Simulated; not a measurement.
# Ge6Ni6Ho2, r2SCAN: a self-consistent calculation at fixed positions

Program: an electronic-structure code (development build), plane waves with its own PAW datasets. The cell is disordered. It was generated, and needn't be a real material.

## Input

Lengths are in Å, energies in eV and positions fractional. Keys for the starting density, mixing and convergence are left out.

```yaml
crystal:
  lattice:
    - [5.026142, 0.192585, -0.736324]
    - [0.812411, 6.4018, 0.188927]
    - [-1.026618, -1.003708, 6.403095]
  atoms:
    - { symbol: Ge, position: [0.702588, 0.760616, 0.520141] }
    - { symbol: Ni, position: [0.379807, 0.021612, 0.358703] }
    - { symbol: Ni, position: [0.177129, 0.460023, 0.53511] }
    - { symbol: Ni, position: [0.433036, 0.495133, 0.309383] }
    - { symbol: Ni, position: [0.823952, 0.316913, 0.214146] }
    - { symbol: Ge, position: [0.864739, 0.069313, 0.893567] }
    - { symbol: Ge, position: [0.235144, 0.273731, 0.011915] }
    - { symbol: Ge, position: [0.539629, 0.580931, 0.021981] }
    - { symbol: Ge, position: [0.084615, 0.938321, 0.644093] }
    - { symbol: Ni, position: [0.401561, 0.167824, 0.718237] }
    - { symbol: Ni, position: [0.089331, 0.729159, 0.89662] }
    - { symbol: Ho, position: [0.771823, 0.415885, 0.707062] }
    - { symbol: Ho, position: [0.866378, 0.88518, 0.221528] }
    - { symbol: Ge, position: [0.544624, 0.829371, 0.811398] }
kpoints:
  mp_grid: { grid: [4, 3, 3], shift: [0.0, 0.5, 0.0] }
magnetization:
  spin_polarized: false
scf:
  occupations: { method: fermi_dirac }
  lower_state_search: standard
hamiltonian:
  pseudopotentials: { kind: paw }
  xc: r2scan
basis:
  ecutwfc: 500
```

## Result

- Free energy: -83538.4309 eV per cell, -5967.0308 eV per atom (its zero depends on the PAW datasets)
- Energy extrapolated to zero smearing: -83538.0101 eV per cell
- Valence electrons: 234
- k-points at the start of the run: 19
- Spin: not polarised

Electrons near each atom are the smooth valence density's integral over a sphere (radii in Å: Ge 1.40, Ni 1.38, Ho 1.40). The spheres may overlap, only waves up to 11 Å⁻¹ are summed, and the values aren't ionic charges.

| Atom | Electrons |
|---|---|
| Ge 1 | 13.68 |
| Ni 2 | 17.53 |
| Ni 3 | 17.61 |
| Ni 4 | 17.98 |
| Ni 5 | 17.73 |
| Ge 6 | 13.91 |
| Ge 7 | 13.23 |
| Ge 8 | 13.56 |
| Ge 9 | 13.77 |
| Ni 10 | 18.25 |
| Ni 11 | 18.07 |
| Ho 12 | 19.38 |
| Ho 13 | 19.38 |
| Ge 14 | 13.88 |

Long-wave Fourier components of the smooth valence density, as its integral over the cell times exp(-iG·r), in electrons:

| h k l | d, Å | Re | Im |
|---|---|---|---|
| 0 1 0 | 6.342 | -2.14 | -0.52 |
| 0 0 1 | 6.224 | -1.52 | 13.3 |
| 1 0 0 | 4.811 | -4.89 | 3.26 |
| 0 1 -1 | 4.686 | 7.00 | -5.68 |
| 1 0 -1 | 4.475 | 3.71 | 4.12 |
| 0 1 1 | 4.234 | -0.17 | 8.71 |
| 1 1 0 | 4.079 | -0.62 | 4.48 |
| 1 1 -1 | 4.026 | 21.2 | 15.6 |
| 1 -1 0 | 3.627 | 22.3 | -5.73 |
| 1 -1 -1 | 3.373 | -12.9 | 22.3 |
| 1 0 1 | 3.369 | 16.9 | 17.0 |
| 0 2 0 | 3.171 | 12.4 | 28.5 |
| 0 0 2 | 3.112 | -25.2 | 7.41 |
| 1 0 -2 | 3.039 | -5.48 | -11.8 |

This state isn't known to be the ground state.
